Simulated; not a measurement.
# Fe2As2, PBE +U: a self-consistent calculation at fixed positions

Program: an electronic-structure code (development build), plane waves with its own PAW datasets. The cell is a known structure type with other elements put in, at an estimated volume. It was generated, and needn't be a real material.

## Input

Lengths are in Å, energies in eV and positions fractional. Keys for the starting density, mixing and convergence are left out.

```yaml
crystal:
  lattice:
    - [5.15701975, 2.57850988, 2.57850988]
    - [2.57850988, 5.15701975, 2.57850988]
    - [2.57850988, 2.57850988, 5.15701975]
  atoms:
    - { symbol: Fe, position: [0.0, 0.0, 0.0], spin: 5.0 }
    - { symbol: Fe, position: [0.5, 0.5, 0.5], spin: 5.0 }
    - { symbol: As, position: [0.25, 0.25, 0.25] }
    - { symbol: As, position: [0.75, 0.75, 0.75] }
kpoints:
  mp_grid: { grid: [6, 6, 6], shift: [0.0, 0.0, 0.0] }
magnetization:
  spin_polarized: true
scf:
  occupations: { method: fermi_dirac }
hamiltonian:
  pseudopotentials: { kind: paw }
  xc: pbe
  hubbard:
    projectors: all-electron-ortho-atomic
    sites: [{ species: Fe, l: d, u_eff: 5.63 }]
basis:
  ecutwfc: 420
```

## Result

- Free energy: -18667.5765 eV per cell, -4666.8941 eV per atom (its zero depends on the PAW datasets)
- Energy extrapolated to zero smearing: -18667.5549 eV per cell
- Valence electrons: 62
- k-points at the start of the run: 112 (the crystal's symmetry wasn't imposed)
- Spin: collinear
- Total spin moment of the cell: about 6.2 μB

Electrons near each atom are the smooth valence density's integral over a sphere (radii in Å: Fe 1.40, As 1.40). The spheres may overlap, only waves up to 11 Å⁻¹ are summed, and the values aren't ionic charges. The spin moments are the program's own, from other spheres that don't overlap.

| Atom | Electrons | Spin moment, μB |
|---|---|---|
| Fe 1 | 15.33 | 3.30 |
| Fe 2 | 15.33 | 3.30 |
| As 3 | 14.20 | -0.21 |
| As 4 | 14.20 | -0.21 |

Long-wave Fourier components of the smooth valence density, as its integral over the cell times exp(-iG·r), in electrons:

| h k l | d, Å | Re | Im |
|---|---|---|---|
| 0 0 1 | 3.110 | -0.06 | 0.00 |
| 0 1 0 | 3.110 | 0.06 | 0.00 |
| 2 2 2 | 2.977 | 2.55 | 0.00 |
| 0 1 1 | 2.977 | 2.54 | 0.00 |
| 1 1 0 | 2.977 | 2.54 | 0.00 |
| 1 0 1 | 2.977 | 2.54 | 0.00 |
| 1 2 1 | 2.579 | 38.6 | 0.00 |
| 1 1 2 | 2.579 | 38.6 | 0.00 |
| 2 1 1 | 2.579 | 38.5 | 0.00 |
| 2 3 2 | 1.985 | 0.20 | 0.00 |
| 2 2 3 | 1.985 | -0.20 | 0.00 |
| 2 3 3 | 1.823 | 28.2 | 0.00 |
| 3 3 2 | 1.823 | 28.2 | 0.00 |
| 3 2 3 | 1.823 | 28.2 | 0.00 |

A later search on this cell and these settings reached a state 1.7 meV per atom lower, so the state above isn't the ground state.
